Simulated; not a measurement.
# S2NaTl, r2SCAN: a self-consistent calculation at fixed positions

Program: an electronic-structure code (development build), plane waves with its own PAW datasets. The cell is a known structure type with other elements put in, then strained and with its atoms displaced. It was generated, and needn't be a real material.

## Input

Lengths are in Å, energies in eV and positions fractional. Keys for the starting density, mixing and convergence are left out.

```yaml
crystal:
  lattice:
    - [1.84564, 3.356297, 0.045133]
    - [-1.890739, 3.382335, 0.125154]
    - [-0.116345, -2.084797, 6.255888]
  atoms:
    - { symbol: S, position: [0.314052, 0.212675, 0.79456] }
    - { symbol: S, position: [0.808522, 0.722741, 0.237609] }
    - { symbol: Na, position: [0.533288, 0.47514, 0.492743] }
    - { symbol: Tl, position: [0.062466, 0.106553, 0.974381] }
kpoints:
  mp_grid: { grid: [6, 6, 3], shift: [0.5, 0.0, 0.0] }
magnetization:
  spin_polarized: false
scf:
  occupations: { method: fermi_dirac }
  lower_state_search: "off"
hamiltonian:
  pseudopotentials: { kind: paw }
  xc: r2scan
basis:
  ecutwfc: 500
```

## Result

- Free energy: -14758.0897 eV per cell, -3689.5224 eV per atom (its zero depends on the PAW datasets)
- Energy extrapolated to zero smearing: -14758.0897 eV per cell
- Valence electrons: 34
- k-points at the start of the run: 54
- Spin: not polarised

Electrons near each atom are the smooth valence density's integral over a sphere (radii in Å: S 1.32, Na 1.40, Tl 1.40). The spheres may overlap, only waves up to 11 Å⁻¹ are summed, and the values aren't ionic charges.

| Atom | Electrons |
|---|---|
| S 1 | 5.99 |
| S 2 | 5.41 |
| Na 3 | 8.35 |
| Tl 4 | 11.82 |

Long-wave Fourier components of the smooth valence density, as its integral over the cell times exp(-iG·r), in electrons:

| h k l | d, Å | Re | Im |
|---|---|---|---|
| 0 0 1 | 6.302 | 4.39 | 1.10 |
| 1 1 -1 | 3.285 | -5.49 | -6.20 |
| 0 1 0 | 3.268 | -0.77 | -5.59 |
| 1 1 0 | 3.223 | 4.42 | -5.74 |
| 1 0 0 | 3.195 | 0.01 | -1.37 |
| 0 0 2 | 3.151 | 8.25 | 4.02 |
| 1 0 -1 | 3.084 | 7.14 | -3.87 |
| 0 1 -1 | 3.043 | 6.24 | -6.06 |
| 0 1 1 | 2.777 | 16.4 | -1.29 |
| 1 1 -2 | 2.679 | 11.4 | -6.75 |
| 1 0 1 | 2.662 | 15.7 | -4.30 |
| 1 1 1 | 2.579 | -3.25 | -4.32 |
| 1 0 -2 | 2.479 | -2.94 | -1.53 |
| 0 1 -2 | 2.407 | -4.37 | -5.28 |

This state isn't known to be the ground state.
